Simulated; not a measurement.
# S4Gd2Rh2, r2SCAN +U: a self-consistent calculation at fixed positions

Program: an electronic-structure code (development build), plane waves with its own PAW datasets. The cell is a known structure type with other elements put in, at an estimated volume. It was generated, and needn't be a real material.

## Input

Lengths are in Å, energies in eV and positions fractional. Keys for the starting density, mixing and convergence are left out.

```yaml
crystal:
  lattice:
    - [1.89444937, 1.09376012, 6.79361626]
    - [-1.89444937, 3.28128037, 0.0]
    - [1.89444937, 5.46880062, -6.79361626]
  atoms:
    - { symbol: S, position: [0.47002, 0.23501, 0.76499] }
    - { symbol: S, position: [0.97002, 0.23501, 0.26499] }
    - { symbol: S, position: [0.02998, 0.76499, 0.73501] }
    - { symbol: S, position: [0.52998, 0.76499, 0.23501] }
    - { symbol: Gd, position: [0.0, 0.5, 0.5], spin: 7.0 }
    - { symbol: Gd, position: [0.5, 0.5, 0.0], spin: -7.0 }
    - { symbol: Rh, position: [0.0, 0.0, 0.0], spin: 1.0 }
    - { symbol: Rh, position: [0.5, 0.0, 0.5], spin: -1.0 }
kpoints:
  mp_grid: { grid: [3, 6, 3], shift: [0.5, 0.0, 0.5] }
magnetization:
  spin_polarized: true
scf:
  occupations: { method: fermi_dirac, width: 0.0499 }
hamiltonian:
  pseudopotentials: { kind: paw }
  xc: r2scan
  hubbard:
    projectors: all-electron-ortho-atomic
    sites: [{ species: Gd, l: f, u_eff: 6.31 }]
basis:
  ecutwfc: 500
```

## Result

- Free energy: -35152.8036 eV per cell, -4394.1005 eV per atom (its zero depends on the PAW datasets)
- Energy extrapolated to zero smearing: -35152.8036 eV per cell
- Valence electrons: 94
- k-points at the start of the run: 28 (the crystal's symmetry wasn't imposed)
- Spin: collinear
- Total spin moment of the cell: about 0.0 μB

Electrons near each atom are the smooth valence density's integral over a sphere (radii in Å: S 1.32, Gd 1.40, Rh 1.40). The spheres may overlap, only waves up to 11 Å⁻¹ are summed, and the values aren't ionic charges. The spin moments are the program's own, from other spheres that don't overlap.

| Atom | Electrons | Spin moment, μB |
|---|---|---|
| S 1 | 5.53 | -0.02 |
| S 2 | 5.53 | 0.02 |
| S 3 | 5.53 | 0.02 |
| S 4 | 5.53 | -0.02 |
| Gd 5 | 15.93 | 6.99 |
| Gd 6 | 15.93 | -6.99 |
| Rh 7 | 15.61 | 1.70 |
| Rh 8 | 15.61 | -1.70 |

Long-wave Fourier components of the smooth valence density, as its integral over the cell times exp(-iG·r), in electrons:

| h k l | d, Å | Re | Im |
|---|---|---|---|
| 1 0 -1 | 6.794 | -6.50 | 0.00 |
| 2 0 -2 | 3.397 | 35.6 | 0.00 |
| 1 0 1 | 3.240 | 1.72 | 0.00 |
| 0 1 0 | 3.240 | 1.72 | 0.00 |
| 0 1 2 | 3.240 | 1.72 | 0.00 |
| 1 -1 -1 | 3.123 | 32.3 | 0.00 |
| 0 0 2 | 3.123 | 32.3 | 0.00 |
| 1 1 1 | 3.123 | 32.3 | 0.00 |
| 2 0 0 | 2.759 | 47.6 | 0.00 |
| 1 1 -1 | 2.759 | 47.6 | 0.00 |
| 1 -1 -3 | 2.759 | 47.6 | 0.00 |
| 2 -1 -2 | 2.556 | 4.35 | 0.00 |
| 1 0 -3 | 2.556 | 4.35 | 0.00 |
| 2 1 0 | 2.556 | 4.35 | 0.00 |

This state isn't known to be the ground state.
